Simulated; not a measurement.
# Pt3In, r2SCAN: a self-consistent calculation at fixed positions

Program: an electronic-structure code (development build), plane waves with its own PAW datasets. The cell is strained, with displaced atoms. It was generated, and needn't be a real material.

## Input

Lengths are in Å, energies in eV and positions fractional. Keys for the starting density, mixing and convergence are left out.

```yaml
crystal:
  lattice:
    - [4.082016, -0.002174, 0.018534]
    - [-0.002174, 4.102417, 0.011104]
    - [0.018534, 0.011104, 4.041934]
  atoms:
    - { symbol: Pt, position: [0.52287, 0.484729, 0.0404] }
    - { symbol: Pt, position: [0.993243, 0.494076, 0.460995] }
    - { symbol: Pt, position: [0.523758, 0.00616, 0.498178] }
    - { symbol: In, position: [0.934447, 0.948533, 0.023791] }
kpoints:
  mp_grid: { grid: [5, 5, 5], shift: [0.0, 0.0, 0.5] }
magnetization:
  spin_polarized: false
scf:
  occupations: { method: fermi_dirac, width: 0.0366 }
  lower_state_search: "off"
hamiltonian:
  pseudopotentials: { kind: paw }
  xc: r2scan
basis:
  ecutwfc: 500
```

## Result

- Free energy: -43222.6934 eV per cell, -10805.6734 eV per atom (its zero depends on the PAW datasets)
- Energy extrapolated to zero smearing: -43222.6861 eV per cell
- Valence electrons: 67
- k-points at the start of the run: 63
- Spin: not polarised

Electrons near each atom are the smooth valence density's integral over a sphere (radii in Å: Pt 1.40, In 1.40). The spheres may overlap, only waves up to 11 Å⁻¹ are summed, and the values aren't ionic charges.

| Atom | Electrons |
|---|---|
| Pt 1 | 17.11 |
| Pt 2 | 17.07 |
| Pt 3 | 17.06 |
| In 4 | 11.74 |

Long-wave Fourier components of the smooth valence density, as its integral over the cell times exp(-iG·r), in electrons:

| h k l | d, Å | Re | Im |
|---|---|---|---|
| 0 1 0 | 4.102 | -4.62 | 0.68 |
| 1 0 0 | 4.082 | -4.70 | 8.34 |
| 0 0 1 | 4.042 | -4.32 | -8.23 |
| 1 -1 0 | 2.895 | -3.49 | -0.73 |
| 1 1 0 | 2.892 | -4.91 | 5.56 |
| 0 1 1 | 2.887 | -3.61 | 6.12 |
| 1 0 1 | 2.885 | -2.30 | 1.53 |
| 0 1 -1 | 2.871 | -3.59 | -1.90 |
| 1 0 -1 | 2.859 | -4.15 | 3.17 |
| 1 1 1 | 2.364 | 28.8 | 1.98 |
| 1 -1 1 | 2.357 | 29.3 | -3.03 |
| 1 -1 -1 | 2.351 | 30.0 | -1.47 |
| 1 1 -1 | 2.341 | 27.7 | 3.18 |
| 0 2 0 | 2.051 | 23.8 | 4.20 |

This state isn't known to be the ground state.
